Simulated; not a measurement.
# Mg4O4H4F4, PBE: a self-consistent calculation at fixed positions

Program: an electronic-structure code (development build), plane waves with its own PAW datasets. The cell is strained, with displaced atoms. It was generated, and needn't be a real material.

## Input

Lengths are in Å, energies in eV and positions fractional. Keys for the starting density, mixing and convergence are left out.

```yaml
crystal:
  lattice:
    - [10.162613, 0.009068, 0.015987]
    - [0.00275, 3.073014, 0.003787]
    - [0.007379, 0.005764, 4.680477]
  atoms:
    - { symbol: Mg, position: [0.131251, 0.760582, 0.504425] }
    - { symbol: Mg, position: [0.371047, 0.275697, 0.007529] }
    - { symbol: Mg, position: [0.637163, 0.749989, 0.993663] }
    - { symbol: Mg, position: [0.867061, 0.251952, 0.481514] }
    - { symbol: O, position: [0.447449, 0.751868, 0.775754] }
    - { symbol: O, position: [0.049458, 0.238231, 0.273754] }
    - { symbol: O, position: [0.943967, 0.74593, 0.713108] }
    - { symbol: O, position: [0.546042, 0.265409, 0.221783] }
    - { symbol: H, position: [0.927672, 0.75967, 0.912891] }
    - { symbol: H, position: [0.576436, 0.248541, 0.411048] }
    - { symbol: H, position: [0.421227, 0.7376, 0.588756] }
    - { symbol: H, position: [0.071496, 0.243359, 0.09477] }
    - { symbol: F, position: [0.203708, 0.249329, 0.747927] }
    - { symbol: F, position: [0.292881, 0.735288, 0.249429] }
    - { symbol: F, position: [0.703071, 0.261209, 0.756221] }
    - { symbol: F, position: [0.794646, 0.757843, 0.257001] }
kpoints:
  mp_grid: { grid: [2, 6, 4], shift: [0.0, 0.5, 0.0] }
magnetization:
  spin_polarized: false
scf:
  occupations: { method: fermi_dirac }
  lower_state_search: "off"
hamiltonian:
  pseudopotentials: { kind: paw }
  xc: pbe
basis:
  ecutwfc: 420
```

## Result

- Free energy: -13278.8309 eV per cell, -829.9269 eV per atom (its zero depends on the PAW datasets)
- Energy extrapolated to zero smearing: -13278.8309 eV per cell
- Valence electrons: 96
- k-points at the start of the run: 24
- Spin: not polarised

Electrons near each atom are the smooth valence density's integral over a sphere (radii in Å: Mg 1.40, O 0.95, H 0.66, F 0.96). The spheres may overlap, only waves up to 11 Å⁻¹ are summed, and the values aren't ionic charges.

| Atom | Electrons |
|---|---|
| Mg 1 | 9.66 |
| Mg 2 | 9.73 |
| Mg 3 | 9.66 |
| Mg 4 | 9.75 |
| O 5 | 5.97 |
| O 6 | 6.03 |
| O 7 | 5.94 |
| O 8 | 5.95 |
| H 9 | 1.10 |
| H 10 | 1.13 |
| H 11 | 1.20 |
| H 12 | 1.36 |
| F 13 | 6.76 |
| F 14 | 6.77 |
| F 15 | 6.77 |
| F 16 | 6.78 |

Long-wave Fourier components of the smooth valence density, as its integral over the cell times exp(-iG·r), in electrons:

| h k l | d, Å | Re | Im |
|---|---|---|---|
| 1 0 0 | 10.163 | 0.07 | 0.33 |
| 2 0 0 | 5.081 | -5.42 | 0.44 |
| 0 0 1 | 4.680 | -0.29 | -0.86 |
| 1 0 1 | 4.256 | -23.3 | -0.53 |
| 1 0 -1 | 4.246 | -23.6 | 0.75 |
| 2 0 1 | 3.448 | 1.42 | -0.68 |
| 2 0 -1 | 3.437 | -1.77 | -0.08 |
| 3 0 0 | 3.388 | -0.37 | -0.94 |
| 0 1 0 | 3.073 | -1.54 | 0.08 |
| 1 1 0 | 2.943 | 1.87 | 0.80 |
| 1 -1 0 | 2.940 | 2.21 | 0.22 |
| 3 0 1 | 2.748 | 20.8 | -0.46 |
| 3 0 -1 | 2.740 | 20.7 | -1.53 |
| 2 1 0 | 2.632 | 4.59 | -2.71 |

This state isn't known to be the ground state.
